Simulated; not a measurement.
# FeAsAg2Te4, PBE: a self-consistent calculation at fixed positions

Program: an electronic-structure code (development build), plane waves with its own PAW datasets. The cell is a known structure type with other elements put in, then strained and with its atoms displaced. It was generated, and needn't be a real material.

## Input

Lengths are in Å, energies in eV and positions fractional. Keys for the starting density, mixing and convergence are left out.

```yaml
crystal:
  lattice:
    - [-0.004816, 6.187856, -0.02026]
    - [6.173075, -0.004816, 0.036786]
    - [3.04901, 3.110862, -5.894568]
  atoms:
    - { symbol: Fe, position: [0.017501, 0.010915, 0.032649] }
    - { symbol: As, position: [0.476333, 0.440316, 0.997754] }
    - { symbol: Ag, position: [0.220467, 0.776343, 0.514041] }
    - { symbol: Ag, position: [0.73601, 0.269543, 0.4786] }
    - { symbol: Te, position: [0.369531, 0.299625, 0.79258] }
    - { symbol: Te, position: [0.587738, 0.046977, 0.321105] }
    - { symbol: Te, position: [0.841495, 0.908742, 0.728552] }
    - { symbol: Te, position: [0.129759, 0.678257, 0.248602] }
kpoints:
  mp_grid: { grid: [4, 4, 3], shift: [0.5, 0.5, 0.5] }
magnetization:
  spin_polarized: false
scf:
  occupations: { method: fermi_dirac }
  lower_state_search: "off"
hamiltonian:
  pseudopotentials: { kind: paw }
  xc: pbe
basis:
  ecutwfc: 420
```

## Result

- Free energy: -52432.8198 eV per cell, -6554.1025 eV per atom (its zero depends on the PAW datasets)
- Energy extrapolated to zero smearing: -52432.6960 eV per cell
- Valence electrons: 133
- k-points at the start of the run: 24
- Spin: not polarised

Electrons near each atom are the smooth valence density's integral over a sphere (radii in Å: Fe 1.40, As 1.40, Ag 1.40, Te 1.40). The spheres may overlap, only waves up to 11 Å⁻¹ are summed, and the values aren't ionic charges.

| Atom | Electrons |
|---|---|
| Fe 1 | 15.79 |
| As 2 | 14.01 |
| Ag 3 | 18.47 |
| Ag 4 | 18.35 |
| Te 5 | 14.45 |
| Te 6 | 14.35 |
| Te 7 | 14.14 |
| Te 8 | 14.22 |

Long-wave Fourier components of the smooth valence density, as its integral over the cell times exp(-iG·r), in electrons:

| h k l | d, Å | Re | Im |
|---|---|---|---|
| 0 0 1 | 5.902 | -10.0 | -2.86 |
| 0 1 0 | 5.497 | 16.9 | -3.13 |
| 1 0 1 | 5.495 | -0.68 | -13.9 |
| 1 0 0 | 5.466 | -1.03 | -4.51 |
| 0 1 1 | 5.444 | 2.75 | -9.29 |
| 1 -1 0 | 4.373 | -5.59 | -12.6 |
| 1 1 1 | 4.367 | -8.65 | -4.72 |
| 1 -1 1 | 3.536 | 54.4 | 38.3 |
| 1 1 0 | 3.517 | 41.2 | 40.7 |
| 1 1 2 | 3.504 | 44.0 | -41.3 |
| 1 -1 -1 | 3.492 | 55.5 | -34.6 |
| 0 1 -1 | 3.336 | -12.3 | -5.56 |
| 1 0 2 | 3.330 | -3.67 | -18.5 |
| 1 0 -1 | 3.311 | 2.38 | -5.89 |

This state isn't known to be the ground state.
